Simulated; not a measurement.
# K2PrF6, r2SCAN: a self-consistent calculation at fixed positions

Program: an electronic-structure code (development build), plane waves with its own PAW datasets. The cell is a known structure type with other elements put in, at an estimated volume. It was generated, and needn't be a real material.

## Input

Lengths are in Å, energies in eV and positions fractional. Keys for the starting density, mixing and convergence are left out.

```yaml
crystal:
  lattice:
    - [3.327291, 5.763036, 0.0]
    - [-3.327291, 5.763036, 0.0]
    - [0.0, 0.0, 3.807232]
  atoms:
    - { symbol: K, position: [0.3333, 0.3334, 0.5] }
    - { symbol: K, position: [0.6667, 0.6666, 0.5] }
    - { symbol: Pr, position: [0.0, 0.0, 0.0] }
    - { symbol: F, position: [0.233, 0.767, 0.5] }
    - { symbol: F, position: [0.767, 0.0, 0.5] }
    - { symbol: F, position: [0.0, 0.233, 0.5] }
    - { symbol: F, position: [0.662, 0.338, 0.0] }
    - { symbol: F, position: [0.338, 0.0, 0.0] }
    - { symbol: F, position: [0.0, 0.662, 0.0] }
kpoints:
  mp_grid: { grid: [3, 3, 5], shift: [0.0, 0.0, 0.0] }
magnetization:
  spin_polarized: false
scf:
  occupations: { method: fermi_dirac }
  lower_state_search: standard
hamiltonian:
  pseudopotentials: { kind: paw }
  xc: r2scan
basis:
  ecutwfc: 500
```

## Result

- Free energy: -14905.5969 eV per cell, -1656.1774 eV per atom (its zero depends on the PAW datasets)
- Energy extrapolated to zero smearing: -14905.4517 eV per cell
- Valence electrons: 73
- k-points at the start of the run: 12
- Spin: not polarised

Electrons near each atom are the smooth valence density's integral over a sphere (radii in Å: K 1.40, Pr 1.40, F 0.96). The spheres may overlap, only waves up to 11 Å⁻¹ are summed, and the values aren't ionic charges.

| Atom | Electrons |
|---|---|
| K 1 | 7.83 |
| K 2 | 7.83 |
| Pr 3 | 10.18 |
| F 4 | 6.72 |
| F 5 | 6.72 |
| F 6 | 6.72 |
| F 7 | 6.69 |
| F 8 | 6.69 |
| F 9 | 6.69 |

Long-wave Fourier components of the smooth valence density, as the integral over the cell of the density times exp(-iG·r), in electrons:

| h k l | d, Å | Re | Im |
|---|---|---|---|
| 0 1 0 | 5.763 | 10.0 | 0.00 |
| 1 1 0 | 5.763 | 10.0 | 0.00 |
| 1 0 0 | 5.763 | 10.0 | 0.00 |
| 0 0 1 | 3.807 | -5.08 | 0.00 |
| 1 2 0 | 3.327 | 4.05 | -4.84 |
| 1 -1 0 | 3.327 | 4.05 | -4.84 |
| 2 1 0 | 3.327 | 4.05 | 4.84 |
| 0 1 1 | 3.177 | 3.98 | 0.00 |
| 0 1 -1 | 3.177 | 3.98 | 0.00 |
| 1 0 1 | 3.177 | 3.98 | 0.00 |
| 1 0 -1 | 3.177 | 3.98 | 0.00 |
| 1 1 1 | 3.177 | 3.98 | 0.00 |
| 1 1 -1 | 3.177 | 3.98 | 0.00 |
| 0 2 0 | 2.881 | -4.39 | 0.00 |

This state isn't known to be the ground state. Spin polarisation was switched off, and a magnetic state may lie much lower.
